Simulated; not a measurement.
# Ba2Ti2Na2H6, a composed functional: a self-consistent calculation at fixed positions

Program: an electronic-structure code (development build), plane waves with its own PAW datasets. The cell is a known structure type with other elements put in, at an estimated volume. It was generated, and needn't be a real material.

## Input

Lengths are in Å, energies in eV and positions fractional. Keys for the starting density, mixing and convergence are left out.

```yaml
crystal:
  lattice:
    - [3.005521, 5.205713, 0.0]
    - [-3.005521, 5.205713, 0.0]
    - [0.0, 0.0, 6.023963]
  atoms:
    - { symbol: Ba, position: [0.6667, 0.6666, 0.25] }
    - { symbol: Ba, position: [0.3334, 0.3333, 0.75] }
    - { symbol: Ti, position: [0.3333, 0.3334, 0.25] }
    - { symbol: Ti, position: [0.6666, 0.6667, 0.75] }
    - { symbol: Na, position: [0.0, 0.0, 0.0] }
    - { symbol: Na, position: [0.0, 0.0, 0.5] }
    - { symbol: H, position: [0.1563, 0.1562, 0.25] }
    - { symbol: H, position: [0.8438, 0.3125, 0.75] }
    - { symbol: H, position: [0.6875, 0.1563, 0.25] }
    - { symbol: H, position: [0.8437, 0.8438, 0.75] }
    - { symbol: H, position: [0.1562, 0.6875, 0.25] }
    - { symbol: H, position: [0.3125, 0.8437, 0.75] }
kpoints:
  mp_grid: { grid: [4, 4, 3], shift: [0.0, 0.0, 0.5] }
magnetization:
  spin_polarized: false
scf:
  occupations: { method: fermi_dirac }
  lower_state_search: "off"
hamiltonian:
  pseudopotentials: { kind: paw }
  xc:
    exchange: { pbe: { weight: 1.0, kappa: 1.141, mu: 0.2666 } }
    correlation: pbesol
basis:
  ecutwfc: 420
```

## Result

- Free energy: -20156.4774 eV per cell, -1679.7064 eV per atom (its zero depends on the PAW datasets)
- Energy extrapolated to zero smearing: -20156.3200 eV per cell
- Valence electrons: 68
- k-points at the start of the run: 20
- Spin: not polarised

Electrons near each atom are the smooth valence density's integral over a sphere (radii in Å: Ba 1.40, Ti 1.40, Na 1.40, H 0.66). The spheres may overlap, only waves up to 11 Å⁻¹ are summed, and the values aren't ionic charges.

| Atom | Electrons |
|---|---|
| Ba 1 | 7.49 |
| Ba 2 | 7.49 |
| Ti 3 | 10.93 |
| Ti 4 | 10.93 |
| Na 5 | 8.37 |
| Na 6 | 8.37 |
| H 7 | 0.69 |
| H 8 | 0.69 |
| H 9 | 0.69 |
| H 10 | 0.69 |
| H 11 | 0.69 |
| H 12 | 0.69 |

Long-wave Fourier components of the smooth valence density, as its integral over the cell times exp(-iG·r), in electrons:

| h k l | d, Å | Re | Im |
|---|---|---|---|
| 0 1 0 | 5.206 | 0.49 | 0.00 |
| 1 0 0 | 5.206 | 0.49 | 0.00 |
| 1 1 0 | 5.206 | 0.50 | 0.00 |
| 0 1 1 | 3.939 | -7.60 | 0.01 |
| 0 1 -1 | 3.939 | 7.60 | -0.01 |
| 1 0 1 | 3.939 | -7.60 | -0.01 |
| 1 0 -1 | 3.939 | 7.60 | 0.01 |
| 1 1 1 | 3.939 | 7.60 | 0.00 |
| 1 1 -1 | 3.939 | -7.60 | 0.00 |
| 0 0 2 | 3.012 | -12.2 | 0.00 |
| 1 -1 0 | 3.006 | 33.5 | 0.00 |
| 1 2 0 | 3.006 | 33.5 | 0.00 |
| 2 1 0 | 3.006 | 33.5 | 0.00 |
| 0 1 2 | 2.607 | 20.4 | 0.00 |

This state isn't known to be the ground state.
